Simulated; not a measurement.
# Ag2Sc2O4, r2SCAN: a self-consistent calculation at fixed positions

Program: an electronic-structure code (development build), plane waves with its own PAW datasets. The cell is strained, with displaced atoms. It was generated, and needn't be a real material.

## Input

Lengths are in Å, energies in eV and positions fractional. Keys for the starting density, mixing and convergence are left out.

```yaml
crystal:
  lattice:
    - [1.636605, 2.800205, -0.015498]
    - [-1.65957, 2.813464, 0.010079]
    - [-0.097993, -0.011987, 12.570272]
  atoms:
    - { symbol: Ag, position: [0.343935, 0.3105, 0.257005] }
    - { symbol: Ag, position: [0.661713, 0.662071, 0.743125] }
    - { symbol: Sc, position: [0.008705, 0.005652, 0.00453] }
    - { symbol: Sc, position: [0.076023, 0.001301, 0.503141] }
    - { symbol: O, position: [0.365422, 0.313519, 0.079463] }
    - { symbol: O, position: [0.681564, 0.669418, 0.566347] }
    - { symbol: O, position: [0.267, 0.361284, 0.415758] }
    - { symbol: O, position: [0.650356, 0.671168, 0.921021] }
kpoints:
  mp_grid: { grid: [6, 6, 2], shift: [0.5, 0.0, 0.0] }
magnetization:
  spin_polarized: false
scf:
  occupations: { method: fermi_dirac }
  lower_state_search: "off"
hamiltonian:
  pseudopotentials: { kind: paw }
  xc: r2scan
basis:
  ecutwfc: 500
```

## Result

- Free energy: -21772.0086 eV per cell, -2721.5011 eV per atom (its zero depends on the PAW datasets)
- Energy extrapolated to zero smearing: -21772.0086 eV per cell
- Valence electrons: 84
- k-points at the start of the run: 36
- Spin: not polarised

Electrons near each atom are the smooth valence density's integral over a sphere (radii in Å: Ag 1.40, Sc 1.40, O 0.95). The spheres may overlap, only waves up to 11 Å⁻¹ are summed, and the values aren't ionic charges.

| Atom | Electrons |
|---|---|
| Ag 1 | 18.06 |
| Ag 2 | 17.91 |
| Sc 3 | 9.92 |
| Sc 4 | 10.35 |
| O 5 | 5.74 |
| O 6 | 5.80 |
| O 7 | 5.77 |
| O 8 | 5.70 |

Long-wave Fourier components of the smooth valence density, as the integral over the cell of the density times exp(-iG·r), in electrons:

| h k l | d, Å | Re | Im |
|---|---|---|---|
| 0 0 1 | 12.569 | -1.72 | -0.73 |
| 0 0 2 | 6.285 | -2.56 | -0.07 |
| 0 0 3 | 4.190 | 3.15 | -0.46 |
| 0 0 4 | 3.142 | 32.1 | -1.91 |
| 0 1 0 | 2.852 | -7.66 | -0.89 |
| 1 0 0 | 2.832 | -9.62 | -2.94 |
| 1 1 0 | 2.807 | -10.4 | -4.52 |
| 0 1 1 | 2.789 | -26.7 | -2.40 |
| 0 1 -1 | 2.774 | 29.5 | 0.61 |
| 1 0 -1 | 2.771 | 25.3 | 2.78 |
| 1 0 1 | 2.754 | -28.2 | 2.64 |
| 1 1 -1 | 2.740 | -24.1 | 0.94 |
| 1 1 1 | 2.738 | 29.6 | 4.53 |
| 0 1 2 | 2.610 | 17.6 | -0.09 |

This state isn't known to be the ground state.
